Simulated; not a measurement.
# Tb4Sn2S10, PBE: a self-consistent calculation at fixed positions

Program: an electronic-structure code (development build), plane waves with its own PAW datasets. The cell is strained, with displaced atoms. It was generated, and needn't be a real material.

## Input

Lengths are in Å, energies in eV and positions fractional. Keys for the starting density, mixing and convergence are left out.

```yaml
crystal:
  lattice:
    - [7.83541, 0.036617, -0.002997]
    - [0.053363, 11.455469, 0.035855]
    - [-0.001478, 0.012133, 3.886282]
  atoms:
    - { symbol: Tb, position: [0.465649, 0.194724, 0.565993] }
    - { symbol: Tb, position: [0.567935, 0.843338, 0.497809] }
    - { symbol: Tb, position: [0.919244, 0.326892, 0.55816] }
    - { symbol: Tb, position: [0.062654, 0.665319, 0.55462] }
    - { symbol: Sn, position: [0.019423, 0.011296, 0.057044] }
    - { symbol: Sn, position: [0.475886, 0.489833, 0.973537] }
    - { symbol: S, position: [0.805783, 0.075545, 0.479266] }
    - { symbol: S, position: [0.174637, 0.924394, 0.56414] }
    - { symbol: S, position: [0.352409, 0.412175, 0.534392] }
    - { symbol: S, position: [0.661572, 0.599065, 0.470944] }
    - { symbol: S, position: [0.105281, 0.207385, 0.006311] }
    - { symbol: S, position: [0.828066, 0.793255, 0.027799] }
    - { symbol: S, position: [0.663638, 0.328992, 0.01585] }
    - { symbol: S, position: [0.306173, 0.685964, 0.006487] }
    - { symbol: S, position: [0.534065, 0.001686, 0.978303] }
    - { symbol: S, position: [0.017414, 0.478348, 0.99433] }
kpoints:
  mp_grid: { grid: [3, 2, 5], shift: [0.5, 0.0, 0.0] }
magnetization:
  spin_polarized: false
scf:
  occupations: { method: fermi_dirac }
  lower_state_search: "off"
hamiltonian:
  pseudopotentials: { kind: paw }
  xc: pbe
basis:
  ecutwfc: 420
```

## Result

- Free energy: -60841.4148 eV per cell, -3802.5884 eV per atom (its zero depends on the PAW datasets)
- Energy extrapolated to zero smearing: -60839.7719 eV per cell
- Valence electrons: 164
- k-points at the start of the run: 16
- Spin: not polarised

Electrons near each atom are the smooth valence density's integral over a sphere (radii in Å: Tb 1.40, Sn 1.40, S 1.32). The spheres may overlap, only waves up to 11 Å⁻¹ are summed, and the values aren't ionic charges.

| Atom | Electrons |
|---|---|
| Tb 1 | 16.81 |
| Tb 2 | 16.80 |
| Tb 3 | 16.91 |
| Tb 4 | 16.78 |
| Sn 5 | 12.32 |
| Sn 6 | 12.53 |
| S 7 | 5.30 |
| S 8 | 5.33 |
| S 9 | 5.64 |
| S 10 | 5.21 |
| S 11 | 5.43 |
| S 12 | 5.25 |
| S 13 | 5.51 |
| S 14 | 5.35 |
| S 15 | 5.34 |
| S 16 | 5.35 |

Long-wave Fourier components of the smooth valence density, as the integral over the cell of the density times exp(-iG·r), in electrons:

| h k l | d, Å | Re | Im |
|---|---|---|---|
| 0 1 0 | 11.455 | -2.65 | -4.39 |
| 1 0 0 | 7.835 | -0.97 | 3.97 |
| 1 1 0 | 6.495 | 1.21 | 6.08 |
| 1 -1 0 | 6.439 | -6.32 | 2.72 |
| 0 2 0 | 5.728 | -7.86 | 5.04 |
| 1 2 0 | 4.644 | -15.0 | -11.4 |
| 1 -2 0 | 4.603 | 14.8 | 3.17 |
| 2 0 0 | 3.918 | 51.0 | -6.32 |
| 0 0 1 | 3.886 | -25.3 | 13.6 |
| 0 3 0 | 3.818 | 6.56 | 4.91 |
| 2 1 0 | 3.717 | 27.0 | -18.3 |
| 2 -1 0 | 3.696 | -26.3 | -2.32 |
| 0 1 1 | 3.687 | 4.41 | -7.66 |
| 0 1 -1 | 3.673 | -6.98 | 5.46 |

This state isn't known to be the ground state. Spin polarisation was switched off, and a magnetic state may lie much lower.
